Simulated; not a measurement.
# Na2Yb2Se4, PBEsol: a self-consistent calculation at fixed positions

Program: an electronic-structure code (development build), plane waves with its own PAW datasets. The cell is strained, with displaced atoms. It was generated, and needn't be a real material.

## Input

Lengths are in Å, energies in eV and positions fractional. Keys for the starting density, mixing and convergence are left out.

```yaml
crystal:
  lattice:
    - [5.913619, 3.291899, -0.042416]
    - [-2.058914, 3.443814, -0.003168]
    - [0.01036, -2.296135, 6.941089]
  atoms:
    - { symbol: Na, position: [0.993376, 0.986352, 0.002421] }
    - { symbol: Na, position: [0.505412, 0.496759, 0.990068] }
    - { symbol: Yb, position: [0.25294, 0.749237, 0.490082] }
    - { symbol: Yb, position: [0.740285, 0.251443, 0.501567] }
    - { symbol: Se, position: [0.115422, 0.36043, 0.723383] }
    - { symbol: Se, position: [0.622588, 0.860382, 0.716935] }
    - { symbol: Se, position: [0.37622, 0.128246, 0.26306] }
    - { symbol: Se, position: [0.872793, 0.635375, 0.270643] }
kpoints:
  mp_grid: { grid: [3, 5, 3], shift: [0.5, 0.0, 0.0] }
magnetization:
  spin_polarized: false
scf:
  occupations: { method: fermi_dirac, width: 0.0661 }
  lower_state_search: "off"
hamiltonian:
  pseudopotentials: { kind: paw }
  xc: pbesol
basis:
  ecutwfc: 420
```

## Result

- Free energy: -52013.1641 eV per cell, -6501.6455 eV per atom (its zero depends on the PAW datasets)
- Energy extrapolated to zero smearing: -52013.0865 eV per cell
- Valence electrons: 130
- k-points at the start of the run: 23
- Spin: not polarised

Electrons near each atom are the smooth valence density's integral over a sphere (radii in Å: Na 1.40, Yb 1.40, Se 1.40). The spheres may overlap, only waves up to 11 Å⁻¹ are summed, and the values aren't ionic charges.

| Atom | Electrons |
|---|---|
| Na 1 | 8.27 |
| Na 2 | 8.27 |
| Yb 3 | 22.07 |
| Yb 4 | 22.13 |
| Se 5 | 15.07 |
| Se 6 | 15.16 |
| Se 7 | 15.12 |
| Se 8 | 15.09 |

Long-wave Fourier components of the smooth valence density, as its integral over the cell times exp(-iG·r), in electrons:

| h k l | d, Å | Re | Im |
|---|---|---|---|
| 0 0 1 | 6.932 | -35.9 | -1.11 |
| 1 0 0 | 6.664 | -1.49 | 1.29 |
| 1 0 -1 | 5.280 | 3.25 | -0.54 |
| 1 0 1 | 4.437 | -0.17 | -0.20 |
| 0 1 -1 | 3.854 | -1.48 | 0.73 |
| 0 1 0 | 3.851 | 0.14 | 0.86 |
| 0 0 2 | 3.466 | 3.82 | -1.21 |
| 1 -1 0 | 3.452 | -18.9 | -1.52 |
| 1 1 -1 | 3.363 | -18.1 | 0.70 |
| 2 0 0 | 3.332 | -19.1 | -1.29 |
| 1 0 -2 | 3.318 | -4.00 | 0.35 |
| 1 -1 1 | 3.310 | 2.12 | -0.34 |
| 2 0 -1 | 3.228 | 2.08 | 0.34 |
| 1 1 0 | 3.228 | 2.19 | -0.62 |

This state isn't known to be the ground state.
